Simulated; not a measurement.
# Ni4Ce2, a composed functional: a self-consistent calculation at fixed positions

Program: an electronic-structure code (development build), plane waves with its own PAW datasets. The cell is a known structure type with other elements put in, at an estimated volume. It was generated, and needn't be a real material.

## Input

Lengths are in Å, energies in eV and positions fractional. Keys for the starting density, mixing and convergence are left out.

```yaml
crystal:
  lattice:
    - [-2.19855012, 3.57910016, 3.55919511]
    - [4.39709926, 0.0, 0.0]
    - [2.19855012, 3.57910016, -3.55919511]
  atoms:
    - { symbol: Ni, position: [0.218, 0.16, 0.898] }
    - { symbol: Ni, position: [0.602, 0.16, 0.282] }
    - { symbol: Ni, position: [0.782, 0.84, 0.102] }
    - { symbol: Ni, position: [0.398, 0.84, 0.718] }
    - { symbol: Ce, position: [0.786, 0.536, 0.714] }
    - { symbol: Ce, position: [0.214, 0.464, 0.286] }
kpoints:
  mp_grid: { grid: [4, 5, 4], shift: [0.0, 0.5, 0.0] }
magnetization:
  spin_polarized: false
scf:
  occupations: { method: fermi_dirac }
  lower_state_search: "off"
hamiltonian:
  pseudopotentials: { kind: paw }
  xc: { exchange: { pbe: 0.5, rpw86: 0.5 }, correlation: pbesol }
basis:
  ecutwfc: 420
```

## Result

- Free energy: -36666.9618 eV per cell, -6111.1603 eV per atom (its zero depends on the PAW datasets)
- Energy extrapolated to zero smearing: -36666.7441 eV per cell
- Valence electrons: 96
- k-points at the start of the run: 27
- Spin: not polarised

Electrons near each atom are the smooth valence density's integral over a sphere (radii in Å: Ni 1.38, Ce 1.40). The spheres may overlap, only waves up to 11 Å⁻¹ are summed, and the values aren't ionic charges.

| Atom | Electrons |
|---|---|
| Ni 1 | 17.63 |
| Ni 2 | 17.63 |
| Ni 3 | 17.63 |
| Ni 4 | 17.63 |
| Ce 5 | 9.37 |
| Ce 6 | 9.37 |

Long-wave Fourier components of the smooth valence density, as its integral over the cell times exp(-iG·r), in electrons:

| h k l | d, Å | Re | Im |
|---|---|---|---|
| 0 0 1 | 5.048 | 15.8 | 0.00 |
| 1 0 0 | 5.048 | -15.8 | 0.00 |
| 1 -1 -1 | 3.741 | 19.8 | 0.00 |
| 0 1 0 | 3.741 | 19.8 | 0.00 |
| 1 0 1 | 3.579 | 32.1 | 0.00 |
| 1 0 -1 | 3.559 | -14.4 | 0.00 |
| 0 1 2 | 2.586 | 26.7 | 0.00 |
| 1 1 1 | 2.586 | 26.7 | 0.00 |
| 1 -1 1 | 2.586 | 26.7 | 0.00 |
| 2 -1 0 | 2.586 | 26.7 | 0.00 |
| 0 1 -1 | 2.580 | 19.1 | 0.00 |
| 1 1 0 | 2.580 | -19.1 | 0.00 |
| 1 -1 -2 | 2.580 | 19.1 | 0.00 |
| 2 -1 -1 | 2.580 | -19.1 | 0.00 |

This state isn't known to be the ground state.
